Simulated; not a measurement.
# NbSnB2O6, a composed functional: a self-consistent calculation at fixed positions

Program: an electronic-structure code (development build), plane waves with its own PAW datasets. The cell is a known structure type with other elements put in, then strained and with its atoms displaced. It was generated, and needn't be a real material.

## Input

Lengths are in Å, energies in eV and positions fractional. Keys for the starting density, mixing and convergence are left out.

```yaml
crystal:
  lattice:
    - [4.677445, -0.005515, -0.012681]
    - [-2.343499, 4.116849, 0.027238]
    - [-0.010414, -2.716848, 5.055237]
  atoms:
    - { symbol: Nb, position: [0.994512, 0.999599, 0.999041] }
    - { symbol: Sn, position: [0.512697, 0.00578, 0.504705] }
    - { symbol: B, position: [0.24646, 0.492204, 0.727993] }
    - { symbol: B, position: [0.748408, 0.504064, 0.261794] }
    - { symbol: O, position: [0.53257, 0.472534, 0.733715] }
    - { symbol: O, position: [0.251731, 0.787063, 0.746041] }
    - { symbol: O, position: [0.951321, 0.221804, 0.733195] }
    - { symbol: O, position: [0.466754, 0.525982, 0.269473] }
    - { symbol: O, position: [0.743465, 0.218479, 0.266325] }
    - { symbol: O, position: [0.046619, 0.791856, 0.26873] }
kpoints:
  mp_grid: { grid: [5, 5, 4], shift: [0.5, 0.5, 0.5] }
magnetization:
  spin_polarized: false
scf:
  occupations: { method: fermi_dirac }
  lower_state_search: "off"
hamiltonian:
  pseudopotentials: { kind: paw }
  xc:
    exchange: { pbe: { weight: 1.0, kappa: 0.891, mu: 0.2596 } }
    correlation: pbe
basis:
  ecutwfc: 420
```

## Result

- Free energy: -14381.6839 eV per cell, -1438.1684 eV per atom (its zero depends on the PAW datasets)
- Energy extrapolated to zero smearing: -14381.5678 eV per cell
- Valence electrons: 69
- k-points at the start of the run: 50
- Spin: not polarised

Electrons near each atom are the smooth valence density's integral over a sphere (radii in Å: Nb 1.40, Sn 1.40, B 1.15, O 0.95). The spheres may overlap, only waves up to 11 Å⁻¹ are summed, and the values aren't ionic charges.

| Atom | Electrons |
|---|---|
| Nb 1 | 11.46 |
| Sn 2 | 12.98 |
| B 3 | 5.55 |
| B 4 | 5.52 |
| O 5 | 5.95 |
| O 6 | 5.97 |
| O 7 | 6.01 |
| O 8 | 5.96 |
| O 9 | 5.99 |
| O 10 | 5.95 |

Long-wave Fourier components of the smooth valence density, as its integral over the cell times exp(-iG·r), in electrons:

| h k l | d, Å | Re | Im |
|---|---|---|---|
| 0 0 1 | 5.069 | -4.54 | 0.40 |
| 0 1 -1 | 3.961 | -1.78 | 0.61 |
| 1 -1 0 | 3.941 | -2.33 | 0.30 |
| 1 0 0 | 3.925 | -1.55 | 1.10 |
| 0 1 0 | 3.634 | 8.84 | -0.51 |
| 1 0 -1 | 3.582 | 9.34 | -0.65 |
| 1 -1 1 | 3.574 | 9.51 | -0.93 |
| 1 -1 -1 | 2.792 | 19.5 | 0.38 |
| 0 1 -2 | 2.778 | 21.6 | 0.06 |
| 1 0 1 | 2.776 | 20.2 | -0.66 |
| 0 0 2 | 2.534 | -12.6 | 0.41 |
| 0 1 1 | 2.458 | 0.77 | 0.58 |
| 1 0 -2 | 2.434 | -0.50 | 0.36 |
| 1 -1 2 | 2.425 | 0.98 | 0.85 |

This state isn't known to be the ground state.
